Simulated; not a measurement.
# Cl8Pd2Ag4O, PBE: a self-consistent calculation at fixed positions

Program: an electronic-structure code (development build), plane waves with its own PAW datasets. The cell is a crystal's, with a point defect. It was generated, and needn't be a real material.

## Input

Lengths are in Å, energies in eV and positions fractional. Keys for the starting density, mixing and convergence are left out.

```yaml
crystal:
  lattice:
    - [4.897837, 3.907771, -0.002892]
    - [4.89934, -3.909654, -0.001557]
    - [0.003563, 0.001339, -7.845189]
  atoms:
    - { symbol: Cl, position: [0.777657, 0.769729, 0.002717] }
    - { symbol: Cl, position: [0.726951, 0.731677, 0.506362] }
    - { symbol: Cl, position: [0.2248, 0.235374, 0.006616] }
    - { symbol: Cl, position: [0.26231, 0.270714, 0.493577] }
    - { symbol: Pd, position: [0.999454, 0.998152, 0.000403] }
    - { symbol: Pd, position: [0.499922, 0.493843, 0.503913] }
    - { symbol: Ag, position: [0.970765, 0.517518, 0.748436] }
    - { symbol: Ag, position: [0.532039, 0.977192, 0.254503] }
    - { symbol: Ag, position: [0.03034, 0.475435, 0.255354] }
    - { symbol: Ag, position: [0.482053, 0.013002, 0.761663] }
    - { symbol: Cl, position: [0.814602, 0.180741, 0.787932] }
    - { symbol: Cl, position: [0.675547, 0.308632, 0.298704] }
    - { symbol: Cl, position: [0.179977, 0.815961, 0.203115] }
    - { symbol: Cl, position: [0.300268, 0.67543, 0.709012] }
    - { symbol: O, position: [0.058126, 0.988328, 0.540913] }
kpoints:
  mp_grid: { grid: [3, 3, 3], shift: [0.5, 0.5, 0.5] }
magnetization:
  spin_polarized: false
scf:
  occupations: { method: fermi_dirac }
  lower_state_search: "off"
hamiltonian:
  pseudopotentials: { kind: paw }
  xc: pbe
basis:
  ecutwfc: 420
```

## Result

- Free energy: -53510.2134 eV per cell, -3567.3476 eV per atom (its zero depends on the PAW datasets)
- Energy extrapolated to zero smearing: -53510.0522 eV per cell
- Valence electrons: 174
- k-points at the start of the run: 14
- Spin: not polarised

Electrons near each atom are the smooth valence density's integral over a sphere (radii in Å: Cl 1.28, Pd 1.40, Ag 1.40, O 0.95). The spheres may overlap, only waves up to 11 Å⁻¹ are summed, and the values aren't ionic charges.

| Atom | Electrons |
|---|---|
| Cl 1 | 6.33 |
| Cl 2 | 6.29 |
| Cl 3 | 6.29 |
| Cl 4 | 6.28 |
| Pd 5 | 17.80 |
| Pd 6 | 17.76 |
| Ag 7 | 17.98 |
| Ag 8 | 17.96 |
| Ag 9 | 17.96 |
| Ag 10 | 17.90 |
| Cl 11 | 6.32 |
| Cl 12 | 6.40 |
| Cl 13 | 6.37 |
| Cl 14 | 6.32 |
| O 15 | 5.23 |

Long-wave Fourier components of the smooth valence density, as its integral over the cell times exp(-iG·r), in electrons:

| h k l | d, Å | Re | Im |
|---|---|---|---|
| 0 0 1 | 7.845 | -5.80 | 1.58 |
| 0 1 0 | 6.112 | 5.60 | 0.07 |
| 1 0 0 | 6.109 | 6.11 | -0.90 |
| 1 1 0 | 4.899 | -28.2 | 0.75 |
| 1 0 1 | 4.822 | 27.8 | 2.57 |
| 0 1 1 | 4.822 | 29.5 | 1.32 |
| 0 1 -1 | 4.821 | 32.0 | 0.27 |
| 1 0 -1 | 4.818 | 29.7 | 0.16 |
| 1 1 1 | 4.157 | -1.67 | 3.15 |
| 1 1 -1 | 4.153 | -8.00 | -0.72 |
| 0 0 2 | 3.923 | -24.3 | -0.11 |
| 1 -1 0 | 3.909 | -18.4 | 0.32 |
| 1 -1 1 | 3.499 | 0.67 | 1.75 |
| 1 -1 -1 | 3.498 | -8.96 | 1.50 |

This state isn't known to be the ground state.
